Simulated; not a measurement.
# Sr4Cu2As4, a composed functional: a self-consistent calculation at fixed positions

Program: an electronic-structure code (development build), plane waves with its own PAW datasets. The cell is a known structure type with other elements put in, at an estimated volume. It was generated, and needn't be a real material.

## Input

Lengths are in Å, energies in eV and positions fractional. Keys for the starting density, mixing and convergence are left out.

```yaml
crystal:
  lattice:
    - [4.385086, 0.0, 0.0]
    - [2.192543, -8.336388, 0.0]
    - [0.0, 0.0, -7.4847]
  atoms:
    - { symbol: Sr, position: [0.29708, 0.40584, 0.39476] }
    - { symbol: Sr, position: [0.70292, 0.59416, 0.89476] }
    - { symbol: Sr, position: [0.46603, 0.06794, 0.73448] }
    - { symbol: Sr, position: [0.53397, 0.93206, 0.23448] }
    - { symbol: Cu, position: [0.09575, 0.8085, 0.57788] }
    - { symbol: Cu, position: [0.90425, 0.1915, 0.07788] }
    - { symbol: As, position: [0.06294, 0.87412, 0.94128] }
    - { symbol: As, position: [0.93706, 0.12588, 0.44128] }
    - { symbol: As, position: [0.32509, 0.34982, 0.98596] }
    - { symbol: As, position: [0.67491, 0.65018, 0.48596] }
kpoints:
  mp_grid: { grid: [3, 1, 2], shift: [0, 0, 0] }
magnetization:
  spin_polarized: false
scf:
  occupations: { method: cold, width: 0.073 }
hamiltonian:
  pseudopotentials: { kind: paw }
  xc:
    exchange: pbe
    correlation: pbe
    exx: { coeff: 0.156, omega: 0.102 }
basis:
  ecutwfc: 420
```

## Result

The hybrid ran on the mesh above. Its free energy and density were then corrected to a 4×2×3 mesh, by adding the change that a PBE run showed between the two meshes.

- Free energy: -46867.5767 eV per cell, -4686.7577 eV per atom (its zero depends on the PAW datasets)
- Valence electrons: 138
- k-points at the start of the run: 4
- Spin: not polarised

Electrons near each atom are the smooth valence density's integral over a sphere (radii in Å: Sr 1.40, Cu 1.40, As 1.40). The spheres may overlap, only waves up to 11 Å⁻¹ are summed, and the values aren't ionic charges.

| Atom | Electrons |
|---|---|
| Sr 1 | 8.04 |
| Sr 2 | 8.04 |
| Sr 3 | 8.08 |
| Sr 4 | 8.08 |
| Cu 5 | 18.28 |
| Cu 6 | 18.28 |
| As 7 | 14.02 |
| As 8 | 14.02 |
| As 9 | 14.05 |
| As 10 | 14.05 |

Long-wave Fourier components of the smooth valence density, as its integral over the cell times exp(-iG·r), in electrons:

| h k l | d, Å | Re | Im |
|---|---|---|---|
| 0 1 0 | 8.336 | 17.9 | 0.00 |
| 0 1 1 | 5.569 | -19.2 | -25.3 |
| 0 1 -1 | 5.569 | 19.2 | -25.3 |
| 1 0 0 | 4.241 | 22.3 | 0.00 |
| 1 1 0 | 4.241 | 22.3 | 0.00 |
| 0 2 0 | 4.168 | -19.0 | 0.00 |
| 0 0 2 | 3.742 | 48.9 | 2.21 |
| 1 0 1 | 3.690 | 9.03 | -3.94 |
| 1 0 -1 | 3.690 | -9.03 | -3.94 |
| 1 1 1 | 3.690 | -9.03 | 3.94 |
| 1 1 -1 | 3.690 | 9.03 | 3.94 |
| 0 2 1 | 3.642 | -5.07 | 16.6 |
| 0 2 -1 | 3.642 | 5.07 | 16.6 |
| 1 2 0 | 3.442 | 22.4 | 0.00 |

This state isn't known to be the ground state.
